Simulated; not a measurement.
# Be4C2, r2SCAN: a self-consistent calculation at fixed positions

Program: an electronic-structure code (development build), plane waves with its own PAW datasets. The cell is a known structure type with other elements put in, at an estimated volume, with no exact symmetry. It was generated, and needn't be a real material.

## Input

Lengths are in Å, energies in eV and positions fractional. Keys for the starting density, mixing and convergence are left out.

```yaml
crystal:
  lattice:
    - [-4.4105719, 2.12257923, 2.12534692]
    - [2.22187793, 0.00999326, 2.14853762]
    - [2.24830418, 2.22504766, -0.01643197]
  atoms:
    - { symbol: Be, position: [0.133562, 0.401299, 0.373968] }
    - { symbol: Be, position: [0.622244, 0.896827, 0.852509] }
    - { symbol: Be, position: [0.374382, 0.124047, 0.106799] }
    - { symbol: Be, position: [0.862452, 0.61318, 0.650076] }
    - { symbol: C, position: [0.997538, 0.011365, 0.990637] }
    - { symbol: C, position: [0.511165, 0.532413, 0.486669] }
kpoints:
  mp_grid: { grid: [4, 7, 7], shift: [0.5, 0.0, 0.5] }
magnetization:
  spin_polarized: false
scf:
  occupations: { method: fermi_dirac }
hamiltonian:
  pseudopotentials: { kind: paw }
  xc: r2scan
basis:
  ecutwfc: 500
```

## Result

- Free energy: -878.1248 eV per cell, -146.3541 eV per atom (its zero depends on the PAW datasets)
- Energy extrapolated to zero smearing: -878.1248 eV per cell
- Valence electrons: 16
- k-points at the start of the run: 98
- Spin: not polarised

Electrons near each atom are the smooth valence density's integral over a sphere (radii in Å: Be 1.31, C 1.06). The spheres may overlap, only waves up to 11 Å⁻¹ are summed, and the values aren't ionic charges.

| Atom | Electrons |
|---|---|
| Be 1 | 2.94 |
| Be 2 | 3.11 |
| Be 3 | 2.98 |
| Be 4 | 3.14 |
| C 5 | 4.13 |
| C 6 | 4.20 |

Long-wave Fourier components of the smooth valence density, as the integral over the cell of the density times exp(-iG·r), in electrons:

| h k l | d, Å | Re | Im |
|---|---|---|---|
| 1 0 0 | 4.978 | -0.10 | 0.31 |
| 1 -1 -1 | 2.682 | -0.06 | -0.19 |
| 0 0 1 | 2.676 | 0.03 | 0.10 |
| 0 1 0 | 2.609 | 0.01 | 0.28 |
| 1 0 -1 | 2.560 | 4.31 | -0.41 |
| 0 1 1 | 2.534 | 4.18 | -0.28 |
| 1 -1 0 | 2.520 | 3.95 | 0.45 |
| 2 0 0 | 2.489 | 3.86 | -0.24 |
| 2 -1 -1 | 2.220 | 2.44 | -0.02 |
| 1 0 1 | 2.196 | 2.40 | 0.11 |
| 1 1 0 | 2.147 | 2.28 | -0.49 |
| 2 0 -1 | 2.015 | 0.05 | 0.31 |
| 2 -1 0 | 2.005 | -0.02 | 0.04 |
| 1 1 1 | 1.987 | -0.01 | 0.23 |

This state isn't known to be the ground state.
